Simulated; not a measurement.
# ErAs2Cu4, PBEsol: a self-consistent calculation at fixed positions

Program: an electronic-structure code (development build), plane waves with its own PAW datasets. The cell is a known structure type with other elements put in, at an estimated volume. It was generated, and needn't be a real material.

## Input

Lengths are in Å, energies in eV and positions fractional. Keys for the starting density, mixing and convergence are left out.

```yaml
crystal:
  lattice:
    - [2.03671044, 3.52768099, 0.0]
    - [-2.03671044, 3.52768099, 0.0]
    - [0.0, -2.351787, 7.57631934]
  atoms:
    - { symbol: Er, position: [0.0, 0.0, 0.0] }
    - { symbol: As, position: [0.2474, 0.2474, 0.7422] }
    - { symbol: As, position: [0.7526, 0.7526, 0.2578] }
    - { symbol: Cu, position: [0.1434, 0.1434, 0.4302] }
    - { symbol: Cu, position: [0.8566, 0.8566, 0.5698] }
    - { symbol: Cu, position: [0.4385, 0.4385, 0.3155] }
    - { symbol: Cu, position: [0.5615, 0.5615, 0.6845] }
kpoints:
  mp_grid: { grid: [5, 5, 3], shift: [0.0, 0.0, 0.5] }
magnetization:
  spin_polarized: false
scf:
  occupations: { method: fermi_dirac, width: 0.0296 }
  lower_state_search: "off"
hamiltonian:
  pseudopotentials: { kind: paw }
  xc: pbesol
basis:
  ecutwfc: 420
```

## Result

- Free energy: -47955.9283 eV per cell, -6850.8469 eV per atom (its zero depends on the PAW datasets)
- Energy extrapolated to zero smearing: -47955.8724 eV per cell
- Valence electrons: 128
- k-points at the start of the run: 24
- Spin: not polarised

Electrons near each atom are the smooth valence density's integral over a sphere (radii in Å: Er 1.40, As 1.40, Cu 1.40). The spheres may overlap, only waves up to 11 Å⁻¹ are summed, and the values aren't ionic charges.

| Atom | Electrons |
|---|---|
| Er 1 | 19.98 |
| As 2 | 14.38 |
| As 3 | 14.38 |
| Cu 4 | 18.84 |
| Cu 5 | 18.84 |
| Cu 6 | 18.86 |
| Cu 7 | 18.86 |

Long-wave Fourier components of the smooth valence density, as its integral over the cell times exp(-iG·r), in electrons:

| h k l | d, Å | Re | Im |
|---|---|---|---|
| 0 0 1 | 7.576 | -28.4 | 0.00 |
| 0 0 2 | 3.788 | -7.56 | 0.00 |
| 1 0 0 | 3.486 | 6.76 | 0.00 |
| 0 1 0 | 3.486 | 6.76 | 0.00 |
| 1 1 -1 | 3.486 | 6.76 | 0.00 |
| 1 0 -1 | 3.369 | 8.88 | 0.00 |
| 0 1 -1 | 3.369 | 8.88 | 0.00 |
| 1 1 0 | 3.369 | 8.88 | 0.00 |
| 0 1 1 | 2.997 | 9.29 | 0.00 |
| 1 0 1 | 2.997 | 9.29 | 0.00 |
| 1 1 -2 | 2.997 | 9.29 | 0.00 |
| 1 0 -2 | 2.787 | 19.5 | 0.00 |
| 0 1 -2 | 2.787 | 19.5 | 0.00 |
| 1 1 1 | 2.787 | 19.5 | 0.00 |

This state isn't known to be the ground state.
